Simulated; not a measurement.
# Se10, r2SCAN: a self-consistent calculation at fixed positions

Program: an electronic-structure code (development build), plane waves with its own PAW datasets. The cell is a known structure type with other elements put in, then strained and with its atoms displaced. It was generated, and needn't be a real material.

## Input

Lengths are in Å, energies in eV and positions fractional. Keys for the starting density, mixing and convergence are left out.

```yaml
crystal:
  lattice:
    - [3.606526, 5.086727, -0.055619]
    - [3.67657, -5.137406, 0.04794]
    - [0.007798, 0.076081, -7.345914]
  atoms:
    - { symbol: Se, position: [0.084462, 0.906336, 0.041537] }
    - { symbol: Se, position: [0.889874, 0.099156, 0.550258] }
    - { symbol: Se, position: [0.797833, 0.198922, 0.983019] }
    - { symbol: Se, position: [0.21467, 0.756882, 0.468141] }
    - { symbol: Se, position: [0.101626, 0.421316, 0.177357] }
    - { symbol: Se, position: [0.924095, 0.629961, 0.623134] }
    - { symbol: Se, position: [0.631681, 0.924153, 0.150581] }
    - { symbol: Se, position: [0.437161, 0.101334, 0.672883] }
    - { symbol: Se, position: [0.58389, 0.390542, 0.327078] }
    - { symbol: Se, position: [0.421972, 0.573951, 0.803468] }
kpoints:
  mp_grid: { grid: [3, 3, 3], shift: [0.5, 0.5, 0.0] }
magnetization:
  spin_polarized: false
scf:
  occupations: { method: fermi_dirac }
  lower_state_search: "off"
hamiltonian:
  pseudopotentials: { kind: paw }
  xc: r2scan
basis:
  ecutwfc: 500
```

## Result

- Free energy: -54773.0246 eV per cell, -5477.3025 eV per atom (its zero depends on the PAW datasets)
- Energy extrapolated to zero smearing: -54772.8570 eV per cell
- Valence electrons: 160
- k-points at the start of the run: 14
- Spin: not polarised

Electrons near each atom are the smooth valence density's integral over a sphere (radii in Å: Se 1.40). The spheres may overlap, only waves up to 11 Å⁻¹ are summed, and the values aren't ionic charges.

| Atom | Electrons |
|---|---|
| Se 1 | 14.58 |
| Se 2 | 14.57 |
| Se 3 | 15.16 |
| Se 4 | 15.17 |
| Se 5 | 14.71 |
| Se 6 | 15.08 |
| Se 7 | 14.99 |
| Se 8 | 14.62 |
| Se 9 | 14.58 |
| Se 10 | 14.59 |

Long-wave Fourier components of the smooth valence density, as its integral over the cell times exp(-iG·r), in electrons:

| h k l | d, Å | Re | Im |
|---|---|---|---|
| 0 0 1 | 7.345 | -3.85 | -1.56 |
| 0 1 0 | 5.970 | 6.54 | -0.68 |
| 1 0 0 | 5.893 | 6.99 | 5.03 |
| 1 -1 0 | 5.111 | -22.1 | 4.34 |
| 0 1 -1 | 4.656 | 13.6 | -10.1 |
| 1 0 1 | 4.627 | 5.25 | -0.10 |
| 0 1 1 | 4.610 | 2.73 | -4.72 |
| 1 0 -1 | 4.566 | -4.09 | 11.4 |
| 1 -1 1 | 4.236 | 15.5 | 26.4 |
| 1 -1 -1 | 4.155 | -4.05 | 19.5 |
| 0 0 2 | 3.672 | 9.04 | -31.3 |
| 1 1 0 | 3.641 | 25.6 | 19.0 |
| 1 1 1 | 3.265 | 1.83 | -1.67 |
| 1 1 -1 | 3.259 | -0.58 | -5.50 |

This state isn't known to be the ground state.
